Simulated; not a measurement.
# EuAg3CuGa8, PBE: a self-consistent calculation at fixed positions

Program: an electronic-structure code (development build), plane waves with its own PAW datasets. The cell is a crystal's, with a point defect. It was generated, and needn't be a real material.

## Input

Lengths are in Å, energies in eV and positions fractional. Keys for the starting density, mixing and convergence are left out.

```yaml
crystal:
  lattice:
    - [0.029953, -0.055867, 5.190036]
    - [4.646772, -4.505544, 2.668115]
    - [4.680457, 4.569183, -2.61709]
  atoms:
    - { symbol: Eu, position: [0.992663, 0.979831, 0.004094] }
    - { symbol: Ag, position: [0.499779, 0.017379, 0.505702] }
    - { symbol: Ag, position: [0.507844, 0.497012, 0.995664] }
    - { symbol: Ag, position: [0.988105, 0.004963, 0.504505] }
    - { symbol: Cu, position: [0.000309, 0.502163, 0.010073] }
    - { symbol: Ga, position: [0.984819, 0.356138, 0.343904] }
    - { symbol: Ga, position: [0.358527, 0.642193, 0.356911] }
    - { symbol: Ga, position: [0.990574, 0.661992, 0.638785] }
    - { symbol: Ga, position: [0.655681, 0.348705, 0.646092] }
    - { symbol: Ga, position: [0.482789, 0.791385, 0.775736] }
    - { symbol: Ga, position: [0.284424, 0.214793, 0.787578] }
    - { symbol: Ga, position: [0.487755, 0.210897, 0.209329] }
    - { symbol: Ga, position: [0.707395, 0.772133, 0.205618] }
kpoints:
  mp_grid: { grid: [4, 3, 3], shift: [0.0, 0.5, 0.0] }
magnetization:
  spin_polarized: false
scf:
  occupations: { method: fermi_dirac }
  lower_state_search: "off"
hamiltonian:
  pseudopotentials: { kind: paw }
  xc: pbe
basis:
  ecutwfc: 420
```

## Result

- Free energy: -68422.1912 eV per cell, -5263.2455 eV per atom (its zero depends on the PAW datasets)
- Energy extrapolated to zero smearing: -68421.7575 eV per cell
- Valence electrons: 197
- k-points at the start of the run: 19
- Spin: not polarised

Electrons near each atom are the smooth valence density's integral over a sphere (radii in Å: Eu 1.40, Ag 1.40, Cu 1.40, Ga 1.40). The spheres may overlap, only waves up to 11 Å⁻¹ are summed, and the values aren't ionic charges.

| Atom | Electrons |
|---|---|
| Eu 1 | 14.79 |
| Ag 2 | 18.42 |
| Ag 3 | 18.34 |
| Ag 4 | 18.39 |
| Cu 5 | 18.62 |
| Ga 6 | 11.99 |
| Ga 7 | 11.96 |
| Ga 8 | 11.97 |
| Ga 9 | 11.98 |
| Ga 10 | 12.12 |
| Ga 11 | 12.06 |
| Ga 12 | 12.11 |
| Ga 13 | 12.07 |

Long-wave Fourier components of the smooth valence density, as its integral over the cell times exp(-iG·r), in electrons:

| h k l | d, Å | Re | Im |
|---|---|---|---|
| 0 0 1 | 6.528 | -2.58 | -0.21 |
| 0 1 0 | 6.437 | -3.82 | -0.14 |
| 0 1 1 | 4.663 | -33.9 | 6.13 |
| 1 1 0 | 4.557 | -5.48 | 1.91 |
| 1 1 -1 | 4.540 | -6.32 | -3.09 |
| 1 0 -1 | 4.512 | -4.23 | 0.74 |
| 0 1 -1 | 4.508 | -33.0 | -1.73 |
| 1 0 0 | 4.456 | -4.23 | 2.58 |
| 0 0 2 | 3.264 | 21.6 | -6.26 |
| 1 2 0 | 3.258 | 7.86 | 7.01 |
| 1 1 1 | 3.249 | 1.63 | 2.11 |
| 1 0 -2 | 3.248 | 6.97 | 5.58 |
| 1 1 -2 | 3.231 | 5.29 | 2.79 |
| 1 2 -1 | 3.224 | 8.88 | 3.55 |

This state isn't known to be the ground state.
